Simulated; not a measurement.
# TlLi2Cs2, PBE: a self-consistent calculation at fixed positions

Program: an electronic-structure code (development build), plane waves with its own PAW datasets. The cell is a crystal's, with a point defect. It was generated, and needn't be a real material.

## Input

Lengths are in Å, energies in eV and positions fractional. Keys for the starting density, mixing and convergence are left out.

```yaml
crystal:
  lattice:
    - [5.026054, 0.033098, -0.007854]
    - [0.033098, 4.99096, -0.054671]
    - [-0.012525, -0.087186, 7.95331]
  atoms:
    - { symbol: Tl, position: [0.759245, 0.754659, 0.790801] }
    - { symbol: Li, position: [0.752763, 0.241928, 0.997373] }
    - { symbol: Li, position: [0.24059, 0.747722, 0.996809] }
    - { symbol: Cs, position: [0.257105, 0.265102, 0.669078] }
    - { symbol: Cs, position: [0.754559, 0.73134, 0.317148] }
kpoints:
  mp_grid: { grid: [4, 4, 3], shift: [0.5, 0.0, 0.0] }
magnetization:
  spin_polarized: false
scf:
  occupations: { method: fermi_dirac }
  lower_state_search: "off"
hamiltonian:
  pseudopotentials: { kind: paw }
  xc: pbe
basis:
  ecutwfc: 420
```

## Result

- Free energy: -23194.2957 eV per cell, -4638.8591 eV per atom (its zero depends on the PAW datasets)
- Energy extrapolated to zero smearing: -23194.2159 eV per cell
- Valence electrons: 37
- k-points at the start of the run: 24
- Spin: not polarised

Electrons near each atom are the smooth valence density's integral over a sphere (radii in Å: Tl 1.40, Li 1.40, Cs 1.40). The spheres may overlap, only waves up to 11 Å⁻¹ are summed, and the values aren't ionic charges.

| Atom | Electrons |
|---|---|
| Tl 1 | 11.32 |
| Li 2 | 2.47 |
| Li 3 | 2.46 |
| Cs 4 | 6.71 |
| Cs 5 | 6.68 |

Long-wave Fourier components of the smooth valence density, as its integral over the cell times exp(-iG·r), in electrons:

| h k l | d, Å | Re | Im |
|---|---|---|---|
| 0 0 1 | 7.952 | 1.83 | 11.4 |
| 1 0 0 | 5.026 | 0.69 | 10.2 |
| 0 1 0 | 4.990 | -0.82 | 10.1 |
| 0 1 -1 | 4.269 | 0.83 | 2.35 |
| 1 0 -1 | 4.254 | 0.54 | 2.51 |
| 1 0 1 | 4.243 | 0.18 | 2.92 |
| 0 1 1 | 4.186 | 0.34 | 3.06 |
| 0 0 2 | 3.976 | -8.95 | 3.86 |
| 1 1 0 | 3.564 | -12.3 | 1.11 |
| 1 -1 0 | 3.518 | 12.1 | -0.58 |
| 1 1 -1 | 3.274 | 6.35 | 7.15 |
| 1 -1 1 | 3.233 | -5.34 | 7.00 |
| 1 1 1 | 3.231 | 3.62 | -6.56 |
| 1 -1 -1 | 3.201 | -4.49 | -6.72 |

This state isn't known to be the ground state.
